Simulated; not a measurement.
# NaZn4P3, a composed functional: a self-consistent calculation at fixed positions

Program: an electronic-structure code (development build), plane waves with its own PAW datasets. The cell is a known structure type with other elements put in, at an estimated volume. It was generated, and needn't be a real material.

## Input

Lengths are in Å, energies in eV and positions fractional. Keys for the starting density, mixing and convergence are left out.

```yaml
crystal:
  lattice:
    - [2.050822, 3.552122, 0.0]
    - [-2.050822, 3.552122, 0.0]
    - [0.0, -2.368081, 10.775331]
  atoms:
    - { symbol: Na, position: [0.5, 0.5, 0.5] }
    - { symbol: Zn, position: [0.09206, 0.09206, 0.27618] }
    - { symbol: Zn, position: [0.90794, 0.90794, 0.72382] }
    - { symbol: Zn, position: [0.3006, 0.3006, 0.9018] }
    - { symbol: Zn, position: [0.6994, 0.6994, 0.0982] }
    - { symbol: P, position: [0.22599, 0.22599, 0.67797] }
    - { symbol: P, position: [0.77401, 0.77401, 0.32203] }
    - { symbol: P, position: [0.0, 0.0, 0.0] }
kpoints:
  mp_grid: { grid: [5, 5, 2], shift: [0.5, 0.5, 0.0] }
magnetization:
  spin_polarized: false
scf:
  occupations: { method: fermi_dirac }
  lower_state_search: "off"
hamiltonian:
  pseudopotentials: { kind: paw }
  xc: { exchange: r2scan, correlation: pbe }
basis:
  ecutwfc: 500
```

## Result

- Free energy: -17069.7783 eV per cell, -2133.7223 eV per atom (its zero depends on the PAW datasets)
- Energy extrapolated to zero smearing: -17069.7779 eV per cell
- Valence electrons: 72
- k-points at the start of the run: 18
- Spin: not polarised

Electrons near each atom are the smooth valence density's integral over a sphere (radii in Å: Na 1.40, Zn 1.40, P 1.39). The spheres may overlap, only waves up to 11 Å⁻¹ are summed, and the values aren't ionic charges.

| Atom | Electrons |
|---|---|
| Na 1 | 8.23 |
| Zn 2 | 11.26 |
| Zn 3 | 11.26 |
| Zn 4 | 11.16 |
| Zn 5 | 11.16 |
| P 6 | 4.62 |
| P 7 | 4.62 |
| P 8 | 4.59 |

Long-wave Fourier components of the smooth valence density, as its integral over the cell times exp(-iG·r), in electrons:

| h k l | d, Å | Re | Im |
|---|---|---|---|
| 0 0 1 | 10.775 | 6.95 | 0.00 |
| 0 0 2 | 5.388 | -6.04 | 0.00 |
| 0 0 3 | 3.592 | 4.06 | 0.00 |
| 1 0 0 | 3.531 | 5.72 | 0.00 |
| 1 1 -1 | 3.531 | 5.71 | 0.00 |
| 0 1 0 | 3.531 | 5.72 | 0.00 |
| 1 0 -1 | 3.469 | -2.47 | 0.00 |
| 1 1 0 | 3.469 | -2.47 | 0.00 |
| 0 1 -1 | 3.469 | -2.47 | 0.00 |
| 1 0 1 | 3.252 | 5.85 | 0.00 |
| 1 1 -2 | 3.252 | 5.84 | 0.00 |
| 0 1 1 | 3.252 | 5.85 | 0.00 |
| 1 0 -2 | 3.113 | -35.9 | 0.00 |
| 0 1 -2 | 3.113 | -35.9 | 0.00 |

This state isn't known to be the ground state.
